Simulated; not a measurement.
# CH4, a composed functional: a self-consistent calculation at fixed positions

Program: an electronic-structure code (development build), plane waves with its own PAW datasets. The system is an isolated atom, molecule or cluster in a periodic box.

## Input

Lengths are in Å, energies in eV and positions fractional. Keys for the starting density, mixing and convergence are left out.

```yaml
crystal:
  lattice:
    - [11.602079, 0.0, 0.0]
    - [0.0, 11.35139, 0.0]
    - [0.0, 0.0, 11.464951]
  atoms:
    - { symbol: C, position: [0.50218867, 0.527717446, 0.525726421] }
    - { symbol: H, position: [0.569857565, 0.555296476, 0.564712802] }
    - { symbol: H, position: [0.430142435, 0.560358121, 0.547991033] }
    - { symbol: H, position: [0.506313738, 0.439641879, 0.519027751] }
    - { symbol: H, position: [0.516434896, 0.546951504, 0.435287198] }
kpoints:
  mp_grid: { grid: [1, 1, 1], shift: [0.0, 0.0, 0.0] }
magnetization:
  spin_polarized: false
scf:
  occupations: { method: fermi_dirac, width: 0.0525 }
  lower_state_search: "off"
hamiltonian:
  pseudopotentials: { kind: paw }
  xc:
    exchange: { pbe: { weight: 1.0, kappa: 0.867, mu: 0.1372 } }
    correlation: lda
basis:
  ecutwfc: 420
```

## Result

- Free energy: -317.0668 eV per cell, -63.4134 eV per atom (its zero depends on the PAW datasets)
- Energy extrapolated to zero smearing: -317.0668 eV per cell
- Valence electrons: 8
- k-points at the start of the run: 1
- Spin: not polarised

Electrons near each atom are the smooth valence density's integral over a sphere (radii in Å: C 1.06, H 0.66). The spheres may overlap, only waves up to 11 Å⁻¹ are summed, and the values aren't ionic charges.

| Atom | Electrons |
|---|---|
| C 1 | 5.03 |
| H 2 | 1.06 |
| H 3 | 1.07 |
| H 4 | 0.99 |
| H 5 | 0.90 |

Long-wave Fourier components of the smooth valence density, as its integral over the cell times exp(-iG·r), in electrons:

| h k l | d, Å | Re | Im |
|---|---|---|---|
| 1 0 0 | 11.602 | -7.57 | 0.19 |
| 0 0 1 | 11.465 | -7.49 | 1.03 |
| 0 1 0 | 11.351 | -7.45 | 1.28 |
| 1 0 1 | 8.155 | 7.08 | -1.11 |
| 1 0 -1 | 8.155 | 7.11 | 0.79 |
| 1 1 0 | 8.114 | 7.04 | -1.36 |
| 1 -1 0 | 8.114 | 7.07 | 1.01 |
| 0 1 1 | 8.066 | 6.80 | -2.13 |
| 0 1 -1 | 8.066 | 7.15 | -0.22 |
| 1 1 1 | 6.623 | -6.44 | 2.12 |
| 1 1 -1 | 6.623 | -6.77 | 0.36 |
| 1 -1 1 | 6.623 | -6.76 | -0.06 |
| 1 -1 -1 | 6.623 | -6.49 | -1.81 |
| 2 0 0 | 5.801 | 6.43 | -0.34 |

This state isn't known to be the ground state.
